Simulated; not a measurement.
# SeO2Yb2, LDA with spin-orbit coupling: a self-consistent calculation at fixed positions

Program: an electronic-structure code (development build), plane waves with its own PAW datasets. The cell is strained, with displaced atoms. It was generated, and needn't be a real material.

## Input

Lengths are in Å, energies in eV and positions fractional. Keys for the starting density, mixing and convergence are left out.

```yaml
crystal:
  lattice:
    - [1.9296, 2.977158, -0.107206]
    - [-1.969657, 3.000285, -0.090363]
    - [-0.029992, -0.203111, 6.59569]
  atoms:
    - { symbol: Se, position: [0.003479, 0.015149, 0.012242] }
    - { symbol: O, position: [0.307397, 0.318775, 0.603606] }
    - { symbol: O, position: [0.653187, 0.637621, 0.396241] }
    - { symbol: Yb, position: [0.271466, 0.392239, 0.300776], spin: 1, spin_axis: [-0.00455, -0.03078, 0.99952] }
    - { symbol: Yb, position: [0.695231, 0.634895, 0.693387], spin: 1, spin_axis: [-0.00455, -0.03078, 0.99952] }
kpoints:
  mp_grid: { grid: [6, 6, 3], shift: [0.0, 0.5, 0.5] }
magnetization:
  noncollinear: true
  spin_orbit: true
scf:
  occupations: { method: fermi_dirac }
hamiltonian:
  pseudopotentials: { kind: paw_fr }
  xc: lda
basis:
  ecutwfc: 420
```

## Result

- Free energy: -33653.5996 eV per cell, -6730.7199 eV per atom (its zero depends on the PAW datasets)
- Energy extrapolated to zero smearing: -33653.4163 eV per cell
- Valence electrons: 76
- k-points at the start of the run: 108
- Spin: spinor wavefunctions
- Total spin moment of the cell: about (0.6, -0.6, 0.1) μB

Electrons near each atom are the smooth valence density's integral over a sphere (radii in Å: Se 1.40, O 0.95, Yb 1.40). The spheres may overlap, only waves up to 11 Å⁻¹ are summed, and the values aren't ionic charges. The spin moments are the program's own, under a smooth weight round each atom that overlaps its neighbours', so an atom can show some of a neighbour's spin and they needn't add up to the total.

| Atom | Electrons | Spin moment (x, y, z), μB |
|---|---|---|
| Se 1 | 15.16 | 0.02, -0.02, 0.00 |
| O 2 | 5.79 | 0.03, -0.04, 0.00 |
| O 3 | 5.87 | 0.04, -0.05, 0.01 |
| Yb 4 | 22.68 | 0.26, -0.26, 0.03 |
| Yb 5 | 22.53 | 0.23, -0.29, 0.03 |

Long-wave Fourier components of the smooth valence density, as its integral over the cell times exp(-iG·r), in electrons:

| h k l | d, Å | Re | Im |
|---|---|---|---|
| 0 0 1 | 6.585 | -8.81 | -1.40 |
| 0 0 2 | 3.293 | -13.0 | -2.78 |
| 0 1 0 | 3.284 | -18.5 | 0.30 |
| 1 0 0 | 3.245 | -1.01 | -1.67 |
| 1 1 0 | 2.984 | -9.87 | -2.77 |
| 0 1 -1 | 2.971 | 39.0 | -3.30 |
| 1 0 -1 | 2.961 | 41.6 | 3.21 |
| 0 1 1 | 2.907 | 5.61 | 0.21 |
| 1 0 1 | 2.863 | -7.97 | -3.34 |
| 1 1 -1 | 2.786 | -2.29 | 1.63 |
| 1 1 1 | 2.655 | 38.4 | -1.09 |
| 1 0 -2 | 2.362 | 2.83 | 1.09 |
| 0 1 -2 | 2.357 | 17.6 | 0.78 |
| 0 1 2 | 2.294 | 28.5 | -4.45 |

This state isn't known to be the ground state.
